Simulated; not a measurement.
# Ru4Tm2, PBE +U: a self-consistent calculation at fixed positions

Program: an electronic-structure code (development build), plane waves with its own PAW datasets. The cell is a known structure type with other elements put in, at an estimated volume. It was generated, and needn't be a real material.

## Input

Lengths are in Å, energies in eV and positions fractional. Keys for the starting density, mixing and convergence are left out.

```yaml
crystal:
  lattice:
    - [0.0, 3.726488, 3.726488]
    - [3.726488, 0.0, 3.726488]
    - [3.726488, 3.726488, 0.0]
  symmetry: { detect: false, time_reversal: true }
  atoms:
    - { symbol: Ru, position: [0.625, 0.625, 0.625] }
    - { symbol: Ru, position: [0.125, 0.625, 0.625] }
    - { symbol: Ru, position: [0.625, 0.625, 0.125] }
    - { symbol: Ru, position: [0.625, 0.125, 0.625] }
    - { symbol: Tm, position: [0.0, 0.0, 0.0] }
    - { symbol: Tm, position: [0.25, 0.25, 0.25] }
kpoints:
  mp_grid: { grid: [4, 4, 4], shift: [0.0, 0.0, 0.0] }
magnetization:
  spin_polarized: false
scf:
  occupations: { method: methfessel_paxton, width: 0.0492 }
hamiltonian:
  pseudopotentials: { kind: paw }
  xc: pbe
  hubbard:
    projectors: all-electron-ortho-atomic
    sites: [{ species: Tm, l: f, u: 6.29, j: 0.77 }]
basis:
  ecutwfc: 420
```

## Result

- Free energy: -49333.1326 eV per cell, -8222.1888 eV per atom (its zero depends on the PAW datasets)
- Energy extrapolated to zero smearing: -49333.1323 eV per cell
- Valence electrons: 110
- k-points at the start of the run: 36
- Spin: not polarised

Electrons near each atom are the smooth valence density's integral over a sphere (radii in Å: Ru 1.40, Tm 1.40). The spheres may overlap, only waves up to 11 Å⁻¹ are summed, and the values aren't ionic charges.

| Atom | Electrons |
|---|---|
| Ru 1 | 15.33 |
| Ru 2 | 15.33 |
| Ru 3 | 15.33 |
| Ru 4 | 15.33 |
| Tm 5 | 21.01 |
| Tm 6 | 21.01 |

Eigenvalues of the Hubbard occupation matrices (for one spin):

- Tm 5 4f: 0.31 0.99 1.00 1.00 1.00 1.00 1.00
- Tm 6 4f: 0.31 0.99 1.00 1.00 1.00 1.00 1.00

Long-wave Fourier components of the smooth valence density, as the integral over the cell of the density times exp(-iG·r), in electrons:

| h k l | d, Å | Re | Im |
|---|---|---|---|
| 0 0 1 | 4.303 | 1.20 | -1.20 |
| 0 1 0 | 4.303 | 1.20 | -1.20 |
| 1 0 0 | 4.303 | 1.20 | -1.20 |
| 1 1 1 | 4.303 | 1.20 | 1.20 |
| 0 1 -1 | 2.635 | 28.9 | 0.00 |
| 1 0 -1 | 2.635 | 28.9 | 0.00 |
| 1 1 2 | 2.635 | 28.9 | 0.00 |
| 1 2 1 | 2.635 | 28.9 | 0.00 |
| 1 -1 0 | 2.635 | 28.9 | 0.00 |
| 2 1 1 | 2.635 | 28.9 | 0.00 |
| 0 1 2 | 2.247 | 22.7 | 22.7 |
| 0 2 1 | 2.247 | 22.7 | 22.7 |
| 1 0 2 | 2.247 | 22.7 | 22.7 |
| 1 1 -1 | 2.247 | 22.7 | -22.7 |

This state isn't known to be the ground state. Spin polarisation was switched off, and a magnetic state may lie much lower.
